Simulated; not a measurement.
# Ti5Se8Tl, a composed functional: a self-consistent calculation at fixed positions

Program: an electronic-structure code (development build), plane waves with its own PAW datasets. The cell matches entry 1536709 of the Crystallography Open Database, at 1.029 times its volume per atom.

## Input

Lengths are in Å, energies in eV and positions fractional. Keys for the starting density, mixing and convergence are left out.

```yaml
crystal:
  lattice:
    - [9.47514173, 1.80861998, 0.0]
    - [9.47514173, -1.80861998, 0.0]
    - [2.24409392, 0.0, -8.91437566]
  atoms:
    - { symbol: Ti, position: [0.154, 0.154, 0.5061] }
    - { symbol: Ti, position: [0.846, 0.846, 0.4939] }
    - { symbol: Ti, position: [0.7919, 0.7919, 0.849] }
    - { symbol: Ti, position: [0.2081, 0.2081, 0.151] }
    - { symbol: Se, position: [0.6606, 0.6606, 0.9993] }
    - { symbol: Se, position: [0.3394, 0.3394, 0.0007] }
    - { symbol: Se, position: [0.9268, 0.9268, 0.6767] }
    - { symbol: Se, position: [0.0732, 0.0732, 0.3233] }
    - { symbol: Ti, position: [0.5, 0.5, 0.5] }
    - { symbol: Se, position: [0.2584, 0.2584, 0.6618] }
    - { symbol: Se, position: [0.7416, 0.7416, 0.3382] }
    - { symbol: Se, position: [0.586, 0.586, 0.6838] }
    - { symbol: Se, position: [0.414, 0.414, 0.3162] }
    - { symbol: Tl, position: [0.0, 0.0, 0.0] }
kpoints:
  mp_grid: { grid: [5, 5, 2], shift: [0.0, 0.0, 0.0] }
magnetization:
  spin_polarized: false
scf:
  occupations: { method: fermi_dirac }
  lower_state_search: "off"
hamiltonian:
  pseudopotentials: { kind: paw }
  xc: { exchange: b88, correlation: pbe }
basis:
  ecutwfc: 420
```

## Result

- Free energy: -67870.7577 eV per cell, -4847.9113 eV per atom (its zero depends on the PAW datasets)
- Energy extrapolated to zero smearing: -67870.5751 eV per cell
- Valence electrons: 201
- k-points at the start of the run: 18
- Spin: not polarised

Electrons near each atom are the smooth valence density's integral over a sphere (radii in Å: Ti 1.40, Se 1.40, Tl 1.40). The spheres may overlap, only waves up to 11 Å⁻¹ are summed, and the values aren't ionic charges.

| Atom | Electrons |
|---|---|
| Ti 1 | 10.90 |
| Ti 2 | 10.90 |
| Ti 3 | 10.90 |
| Ti 4 | 10.90 |
| Se 5 | 15.10 |
| Se 6 | 15.10 |
| Se 7 | 15.14 |
| Se 8 | 15.14 |
| Ti 9 | 10.94 |
| Se 10 | 15.16 |
| Se 11 | 15.16 |
| Se 12 | 15.09 |
| Se 13 | 15.09 |
| Tl 14 | 11.10 |

Long-wave Fourier components of the smooth valence density, as its integral over the cell times exp(-iG·r), in electrons:

| h k l | d, Å | Re | Im |
|---|---|---|---|
| 1 1 0 | 9.188 | -14.9 | 0.00 |
| 0 0 1 | 8.914 | -20.0 | 0.00 |
| 1 1 1 | 7.359 | -21.4 | 0.00 |
| 1 1 -1 | 5.736 | -5.90 | 0.00 |
| 2 2 0 | 4.594 | 1.49 | 0.00 |
| 2 2 1 | 4.562 | 12.9 | 0.00 |
| 1 1 2 | 4.461 | -8.55 | 0.00 |
| 0 0 2 | 4.457 | 11.9 | 0.00 |
| 2 2 -1 | 3.730 | -15.4 | 0.00 |
| 2 2 2 | 3.679 | 2.22 | 0.00 |
| 1 1 -2 | 3.674 | 5.91 | 0.00 |
| 0 1 0 | 3.549 | 0.21 | 0.00 |
| 1 0 0 | 3.549 | 0.21 | 0.00 |
| 0 1 1 | 3.352 | -16.3 | 0.00 |

This state isn't known to be the ground state.
